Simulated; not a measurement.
# NbGePt, PBE: a self-consistent calculation at fixed positions

Program: an electronic-structure code (development build), plane waves with its own PAW datasets. The cell is a known structure type with other elements put in, then strained and with its atoms displaced. It was generated, and needn't be a real material.

## Input

Lengths are in Å, energies in eV and positions fractional. Keys for the starting density, mixing and convergence are left out.

```yaml
crystal:
  lattice:
    - [0.074726, 2.893959, 2.75891]
    - [2.779875, -0.011671, 2.845307]
    - [2.808521, 3.009001, -0.040317]
  atoms:
    - { symbol: Nb, position: [0.468835, 0.511883, 0.493043] }
    - { symbol: Ge, position: [0.007, 0.994304, 0.994952] }
    - { symbol: Pt, position: [0.243736, 0.272376, 0.240164] }
kpoints:
  mp_grid: { grid: [6, 5, 5], shift: [0.0, 0.0, 0.0] }
magnetization:
  spin_polarized: false
scf:
  occupations: { method: fermi_dirac }
  lower_state_search: "off"
hamiltonian:
  pseudopotentials: { kind: paw }
  xc: pbe
basis:
  ecutwfc: 420
```

## Result

- Free energy: -21369.7058 eV per cell, -7123.2353 eV per atom (its zero depends on the PAW datasets)
- Energy extrapolated to zero smearing: -21369.6597 eV per cell
- Valence electrons: 45
- k-points at the start of the run: 76
- Spin: not polarised

Electrons near each atom are the smooth valence density's integral over a sphere (radii in Å: Nb 1.40, Ge 1.40, Pt 1.40). The spheres may overlap, only waves up to 11 Å⁻¹ are summed, and the values aren't ionic charges.

| Atom | Electrons |
|---|---|
| Nb 1 | 11.95 |
| Ge 2 | 13.67 |
| Pt 3 | 17.91 |

Long-wave Fourier components of the smooth valence density, as its integral over the cell times exp(-iG·r), in electrons:

| h k l | d, Å | Re | Im |
|---|---|---|---|
| 0 0 1 | 3.347 | 3.37 | -11.9 |
| 0 1 0 | 3.306 | 1.02 | -10.7 |
| 1 1 1 | 3.292 | 3.25 | 10.7 |
| 1 0 0 | 3.177 | 3.30 | -13.3 |
| 1 0 1 | 2.954 | 5.49 | 0.40 |
| 1 1 0 | 2.820 | 5.49 | 1.73 |
| 0 1 1 | 2.755 | 5.42 | 1.22 |
| 0 1 -1 | 2.086 | 18.2 | -1.83 |
| 1 1 2 | 2.053 | 17.9 | 1.36 |
| 2 1 1 | 1.996 | 17.0 | 1.16 |
| 1 2 1 | 1.988 | 17.0 | -0.37 |
| 1 -1 0 | 1.979 | 16.8 | 1.52 |
| 1 0 -1 | 1.954 | 16.7 | -0.12 |
| 1 0 2 | 1.800 | 2.99 | 4.34 |

This state isn't known to be the ground state.
